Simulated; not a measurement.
# CoF3, PBE: a self-consistent calculation at fixed positions

Program: an electronic-structure code (development build), plane waves with its own PAW datasets. The cell is a known structure type with other elements put in, at an estimated volume. It was generated, and needn't be a real material.

## Input

Lengths are in Å, energies in eV and positions fractional. Keys for the starting density, mixing and convergence are left out.

```yaml
crystal:
  lattice:
    - [3.70663439, 0.0, 0.0]
    - [0.0, 3.70663439, 0.0]
    - [0.0, 0.0, 3.70663439]
  atoms:
    - { symbol: Co, position: [0.0, 0.0, 0.0], spin: 4.0 }
    - { symbol: F, position: [0.5, 0.0, 0.0] }
    - { symbol: F, position: [0.0, 0.5, 0.0] }
    - { symbol: F, position: [0.0, 0.0, 0.5] }
kpoints:
  mp_grid: { grid: [5, 5, 5], shift: [0.0, 0.0, 0.0] }
magnetization:
  spin_polarized: true
scf:
  occupations: { method: fermi_dirac }
hamiltonian:
  pseudopotentials: { kind: paw }
  xc: pbe
basis:
  ecutwfc: 420
```

## Result

- Free energy: -7549.7213 eV per cell, -1887.4303 eV per atom (its zero depends on the PAW datasets)
- Energy extrapolated to zero smearing: -7549.6582 eV per cell
- Valence electrons: 38
- k-points at the start of the run: 10
- Spin: collinear
- Total spin moment of the cell: about 2.9 μB

Electrons near each atom are the smooth valence density's integral over a sphere (radii in Å: Co 1.39, F 0.96). The spheres may overlap, only waves up to 11 Å⁻¹ are summed, and the values aren't ionic charges. The spin moments are the program's own, from other spheres that don't overlap.

| Atom | Electrons | Spin moment, μB |
|---|---|---|
| Co 1 | 17.85 | 2.32 |
| F 2 | 6.74 | 0.13 |
| F 3 | 6.74 | 0.13 |
| F 4 | 6.74 | 0.13 |

Long-wave Fourier components of the smooth valence density, as the integral over the cell of the density times exp(-iG·r), in electrons:

| h k l | d, Å | Re | Im |
|---|---|---|---|
| 0 0 1 | 3.707 | 19.3 | 0.00 |
| 0 1 0 | 3.707 | 19.3 | 0.00 |
| 1 0 0 | 3.707 | 19.3 | 0.00 |
| 0 1 1 | 2.621 | 6.40 | 0.00 |
| 0 1 -1 | 2.621 | 6.40 | 0.00 |
| 1 0 1 | 2.621 | 6.40 | 0.00 |
| 1 0 -1 | 2.621 | 6.40 | 0.00 |
| 1 1 0 | 2.621 | 6.40 | 0.00 |
| 1 -1 0 | 2.621 | 6.40 | 0.00 |
| 1 1 1 | 2.140 | -2.72 | 0.00 |
| 1 1 -1 | 2.140 | -2.72 | 0.00 |
| 1 -1 1 | 2.140 | -2.72 | 0.00 |
| 1 -1 -1 | 2.140 | -2.72 | 0.00 |
| 0 0 2 | 1.853 | 19.8 | 0.00 |

This state isn't known to be the ground state.
